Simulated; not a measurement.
# Br6Au2Rb2, PBE: a self-consistent calculation at fixed positions

Program: an electronic-structure code (development build), plane waves with its own PAW datasets. The cell is strained, with displaced atoms. It was generated, and needn't be a real material.

## Input

Lengths are in Å, energies in eV and positions fractional. Keys for the starting density, mixing and convergence are left out.

```yaml
crystal:
  lattice:
    - [-0.085554, 6.942099, 0.0897]
    - [2.98372, -3.440381, 5.31452]
    - [5.041422, 3.339743, -5.380485]
  atoms:
    - { symbol: Br, position: [0.286496, 0.21682, 0.628687] }
    - { symbol: Br, position: [0.72505, 0.791782, 0.366046] }
    - { symbol: Au, position: [0.996999, 0.024102, 0.996793] }
    - { symbol: Rb, position: [0.766004, 0.267877, 0.73729] }
    - { symbol: Rb, position: [0.230262, 0.717437, 0.250121] }
    - { symbol: Au, position: [0.5336, 0.504457, 0.502786] }
    - { symbol: Br, position: [0.279243, 0.2717, 0.178142] }
    - { symbol: Br, position: [0.182417, 0.738673, 0.811631] }
    - { symbol: Br, position: [0.750732, 0.758543, 0.834502] }
    - { symbol: Br, position: [0.791575, 0.256705, 0.170647] }
kpoints:
  mp_grid: { grid: [3, 3, 3], shift: [0.5, 0.0, 0.5] }
magnetization:
  spin_polarized: false
scf:
  occupations: { method: gaussian, width: 0.1234 }
  lower_state_search: "off"
hamiltonian:
  pseudopotentials: { kind: paw }
  xc: pbe
basis:
  ecutwfc: 420
```

## Result

- Free energy: -49538.5417 eV per cell, -4953.8542 eV per atom (its zero depends on the PAW datasets)
- Energy extrapolated to zero smearing: -49538.5417 eV per cell
- Valence electrons: 98
- k-points at the start of the run: 14
- Spin: not polarised

Electrons near each atom are the smooth valence density's integral over a sphere (radii in Å: Br 1.40, Au 1.40, Rb 1.40). The spheres may overlap, only waves up to 11 Å⁻¹ are summed, and the values aren't ionic charges.

| Atom | Electrons |
|---|---|
| Br 1 | 6.31 |
| Br 2 | 6.28 |
| Au 3 | 18.33 |
| Rb 4 | 7.47 |
| Rb 5 | 7.47 |
| Au 6 | 18.10 |
| Br 7 | 6.20 |
| Br 8 | 6.12 |
| Br 9 | 6.50 |
| Br 10 | 6.25 |

Long-wave Fourier components of the smooth valence density, as its integral over the cell times exp(-iG·r), in electrons:

| h k l | d, Å | Re | Im |
|---|---|---|---|
| 0 0 1 | 7.064 | 1.95 | 0.54 |
| 1 0 0 | 5.900 | 2.42 | 4.22 |
| 0 1 0 | 5.811 | -0.94 | -2.13 |
| 1 -1 1 | 5.766 | 0.68 | 5.88 |
| 0 1 -1 | 5.382 | 27.9 | -3.48 |
| 1 -1 0 | 5.252 | 28.2 | -0.51 |
| 1 0 1 | 5.152 | 27.7 | -1.17 |
| 1 0 -1 | 4.088 | 35.6 | -3.37 |
| 1 -1 2 | 3.954 | 36.3 | 1.86 |
| 0 1 1 | 3.929 | 28.2 | -1.12 |
| 0 1 -2 | 3.546 | 21.4 | -3.80 |
| 0 0 2 | 3.532 | 7.16 | -0.94 |
| 1 1 0 | 3.526 | 27.5 | -1.83 |
| 1 -2 1 | 3.498 | 26.8 | 1.10 |

This state isn't known to be the ground state.
